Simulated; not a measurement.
# Ba2B2Zn2, PBE: a self-consistent calculation at fixed positions

Program: an electronic-structure code (development build), plane waves with its own PAW datasets. The cell is a known structure type with other elements put in, at an estimated volume. It was generated, and needn't be a real material.

## Input

Lengths are in Å, energies in eV and positions fractional. Keys for the starting density, mixing and convergence are left out.

```yaml
crystal:
  lattice:
    - [2.083388, 3.608531, 0.0]
    - [-2.083388, 3.608531, 0.0]
    - [0.0, 0.0, 9.196923]
  atoms:
    - { symbol: Ba, position: [0.0, 0.0, 0.0] }
    - { symbol: Ba, position: [0.0, 0.0, 0.5] }
    - { symbol: B, position: [0.3333, 0.3334, 0.25] }
    - { symbol: B, position: [0.6666, 0.6667, 0.75] }
    - { symbol: Zn, position: [0.3333, 0.3334, 0.75] }
    - { symbol: Zn, position: [0.6666, 0.6667, 0.25] }
kpoints:
  mp_grid: { grid: [5, 5, 2], shift: [0.0, 0.0, 0.0] }
magnetization:
  spin_polarized: false
scf:
  occupations: { method: fermi_dirac, width: 0.0183 }
  lower_state_search: "off"
hamiltonian:
  pseudopotentials: { kind: paw }
  xc: pbe
basis:
  ecutwfc: 420
```

## Result

- Free energy: -18846.6542 eV per cell, -3141.1090 eV per atom (its zero depends on the PAW datasets)
- Energy extrapolated to zero smearing: -18846.6466 eV per cell
- Valence electrons: 50
- k-points at the start of the run: 18
- Spin: not polarised

Electrons near each atom are the smooth valence density's integral over a sphere (radii in Å: Ba 1.40, B 1.15, Zn 1.40). The spheres may overlap, only waves up to 11 Å⁻¹ are summed, and the values aren't ionic charges.

| Atom | Electrons |
|---|---|
| Ba 1 | 7.39 |
| Ba 2 | 7.39 |
| B 3 | 2.34 |
| B 4 | 2.34 |
| Zn 5 | 11.25 |
| Zn 6 | 11.25 |

Long-wave Fourier components of the smooth valence density, as its integral over the cell times exp(-iG·r), in electrons:

| h k l | d, Å | Re | Im |
|---|---|---|---|
| 0 0 2 | 4.598 | -12.8 | 0.00 |
| 0 1 0 | 3.608 | -1.81 | 0.00 |
| 1 0 0 | 3.608 | -1.81 | 0.00 |
| 1 1 0 | 3.608 | -1.81 | 0.00 |
| 0 1 1 | 3.359 | 12.6 | 0.00 |
| 0 1 -1 | 3.359 | -12.6 | 0.00 |
| 1 0 1 | 3.359 | 12.6 | 0.00 |
| 1 0 -1 | 3.359 | -12.6 | 0.00 |
| 1 1 1 | 3.359 | -12.6 | 0.00 |
| 1 1 -1 | 3.359 | 12.6 | 0.00 |
| 0 1 2 | 2.839 | 15.5 | 0.00 |
| 0 1 -2 | 2.839 | 15.5 | 0.00 |
| 1 0 2 | 2.839 | 15.5 | 0.00 |
| 1 0 -2 | 2.839 | 15.5 | 0.00 |

This state isn't known to be the ground state.
